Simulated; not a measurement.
# Sb6Br2Ag2Bi4, a composed functional: a self-consistent calculation at fixed positions

Program: an electronic-structure code (development build), plane waves with its own PAW datasets. The cell is a known structure type with other elements put in, then strained and with its atoms displaced. It was generated, and needn't be a real material.

## Input

Lengths are in Å, energies in eV and positions fractional. Keys for the starting density, mixing and convergence are left out.

```yaml
crystal:
  lattice:
    - [8.107038, 0.066338, -0.007396]
    - [0.034166, 4.158281, 0.109723]
    - [-2.781412, 0.265775, 10.857091]
  atoms:
    - { symbol: Sb, position: [0.026055, 0.223175, 0.158216] }
    - { symbol: Sb, position: [0.939822, 0.735782, 0.856045] }
    - { symbol: Sb, position: [0.190915, 0.307315, 0.658799] }
    - { symbol: Sb, position: [0.815272, 0.757131, 0.337113] }
    - { symbol: Br, position: [0.582939, 0.240385, 0.901715] }
    - { symbol: Br, position: [0.399962, 0.747307, 0.106928] }
    - { symbol: Ag, position: [0.052801, 0.289277, 0.428283] }
    - { symbol: Ag, position: [0.918476, 0.782249, 0.56103] }
    - { symbol: Sb, position: [0.725682, 0.284555, 0.597041] }
    - { symbol: Sb, position: [0.298385, 0.754685, 0.411303] }
    - { symbol: Bi, position: [0.539863, 0.268858, 0.347983] }
    - { symbol: Bi, position: [0.450566, 0.771566, 0.646645] }
    - { symbol: Bi, position: [0.195374, 0.252173, 0.952755] }
    - { symbol: Bi, position: [0.802822, 0.749153, 0.063283] }
kpoints:
  mp_grid: { grid: [3, 4, 2], shift: [0.0, 0.5, 0.5] }
magnetization:
  spin_polarized: false
scf:
  occupations: { method: fermi_dirac }
  lower_state_search: "off"
hamiltonian:
  pseudopotentials: { kind: paw }
  xc: { exchange: r2scan, correlation: pbe }
total_charge: -2
basis:
  ecutwfc: 500
```

## Result

- Free energy: -109395.3479 eV per cell, -7813.9534 eV per atom (its zero depends on the PAW datasets)
- Energy extrapolated to zero smearing: -109395.2401 eV per cell
- Valence electrons: 204
- k-points at the start of the run: 12
- Spin: not polarised

Electrons near each atom are the smooth valence density's integral over a sphere (radii in Å: Sb 1.40, Br 1.40, Ag 1.40, Bi 1.40). The spheres may overlap, only waves up to 11 Å⁻¹ are summed, and the values aren't ionic charges.

| Atom | Electrons |
|---|---|
| Sb 1 | 13.28 |
| Sb 2 | 13.22 |
| Sb 3 | 13.24 |
| Sb 4 | 13.33 |
| Br 5 | 6.22 |
| Br 6 | 6.24 |
| Ag 7 | 18.31 |
| Ag 8 | 18.38 |
| Sb 9 | 13.24 |
| Sb 10 | 13.30 |
| Bi 11 | 12.91 |
| Bi 12 | 12.99 |
| Bi 13 | 12.86 |
| Bi 14 | 12.99 |

Long-wave Fourier components of the smooth valence density, as its integral over the cell times exp(-iG·r), in electrons:

| h k l | d, Å | Re | Im |
|---|---|---|---|
| 0 0 1 | 10.843 | -35.5 | -3.33 |
| 1 0 0 | 7.849 | 35.4 | 4.73 |
| 1 0 -1 | 7.281 | -5.00 | 1.52 |
| 1 0 1 | 5.716 | 4.98 | -2.86 |
| 0 0 2 | 5.422 | 27.2 | -0.76 |
| 1 0 -2 | 5.096 | 8.75 | -0.80 |
| 0 1 0 | 4.154 | -5.06 | 1.21 |
| 2 0 -1 | 4.026 | -6.01 | 1.10 |
| 1 0 2 | 4.016 | 21.7 | 0.12 |
| 0 1 1 | 3.949 | 0.40 | -3.50 |
| 2 0 0 | 3.925 | 7.79 | 12.1 |
| 0 1 -1 | 3.812 | 7.85 | 1.35 |
| 1 1 0 | 3.716 | -25.3 | 0.73 |
| 1 0 -3 | 3.647 | -14.3 | -5.12 |

This state isn't known to be the ground state.
